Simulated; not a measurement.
# HgTb2Si4In6, r2SCAN: a self-consistent calculation at fixed positions

Program: an electronic-structure code (development build), plane waves with its own PAW datasets. The cell is a known structure type with other elements put in, then strained and with its atoms displaced. It was generated, and needn't be a real material.

## Input

Lengths are in Å, energies in eV and positions fractional. Keys for the starting density, mixing and convergence are left out.

```yaml
crystal:
  lattice:
    - [2.335007, 4.031865, -0.021912]
    - [-2.337441, 4.033271, 0.006088]
    - [-0.111748, -2.725104, 18.627223]
  atoms:
    - { symbol: Hg, position: [0.98475, 0.052204, 0.015932] }
    - { symbol: Tb, position: [0.397165, 0.441388, 0.28366] }
    - { symbol: Tb, position: [0.595205, 0.578558, 0.695493] }
    - { symbol: Si, position: [0.152811, 0.138005, 0.401403] }
    - { symbol: Si, position: [0.891015, 0.799833, 0.590015] }
    - { symbol: In, position: [0.735766, 0.636652, 0.049093] }
    - { symbol: In, position: [0.304519, 0.374674, 0.950076] }
    - { symbol: In, position: [0.815145, 0.85806, 0.431428] }
    - { symbol: In, position: [0.137681, 0.265594, 0.544858] }
    - { symbol: Si, position: [0.725924, 0.787986, 0.203709] }
    - { symbol: Si, position: [0.226519, 0.32505, 0.819145] }
    - { symbol: In, position: [0.033081, 0.110963, 0.146016] }
    - { symbol: In, position: [0.927004, 0.952247, 0.84463] }
kpoints:
  mp_grid: { grid: [5, 5, 1], shift: [0.5, 0.0, 0.5] }
magnetization:
  spin_polarized: false
scf:
  occupations: { method: methfessel_paxton, width: 0.0615 }
hamiltonian:
  pseudopotentials: { kind: paw }
  xc: r2scan
basis:
  ecutwfc: 500
```

## Result

- Free energy: -69955.3693 eV per cell, -5381.1823 eV per atom (its zero depends on the PAW datasets)
- Energy extrapolated to zero smearing: -69955.3722 eV per cell
- Valence electrons: 152
- k-points at the start of the run: 13
- Spin: not polarised

Electrons near each atom are the smooth valence density's integral over a sphere (radii in Å: Hg 1.40, Tb 1.40, Si 1.40, In 1.40). The spheres may overlap, only waves up to 11 Å⁻¹ are summed, and the values aren't ionic charges.

| Atom | Electrons |
|---|---|
| Hg 1 | 19.01 |
| Tb 2 | 16.68 |
| Tb 3 | 16.63 |
| Si 4 | 3.18 |
| Si 5 | 3.30 |
| In 6 | 11.65 |
| In 7 | 11.56 |
| In 8 | 11.42 |
| In 9 | 11.56 |
| Si 10 | 3.16 |
| Si 11 | 3.30 |
| In 12 | 11.60 |
| In 13 | 11.46 |

Long-wave Fourier components of the smooth valence density, as its integral over the cell times exp(-iG·r), in electrons:

| h k l | d, Å | Re | Im |
|---|---|---|---|
| 0 0 1 | 18.621 | 21.1 | -4.30 |
| 0 0 2 | 9.310 | 16.3 | -4.45 |
| 0 0 3 | 6.207 | 18.2 | -3.30 |
| 0 0 4 | 4.655 | 18.2 | -4.48 |
| 0 1 0 | 4.036 | -0.96 | -7.50 |
| 1 0 0 | 4.028 | 18.7 | 4.69 |
| 1 1 -1 | 4.023 | 9.89 | -2.04 |
| 1 0 -1 | 4.007 | 23.4 | 2.87 |
| 0 1 -1 | 3.997 | 19.4 | -2.81 |
| 1 1 0 | 3.989 | 13.3 | 0.47 |
| 0 1 1 | 3.893 | 4.82 | -9.06 |
| 1 1 -2 | 3.878 | 24.1 | -2.06 |
| 1 0 1 | 3.870 | 8.88 | -0.38 |
| 1 0 -2 | 3.816 | 24.5 | 4.49 |

This state isn't known to be the ground state.
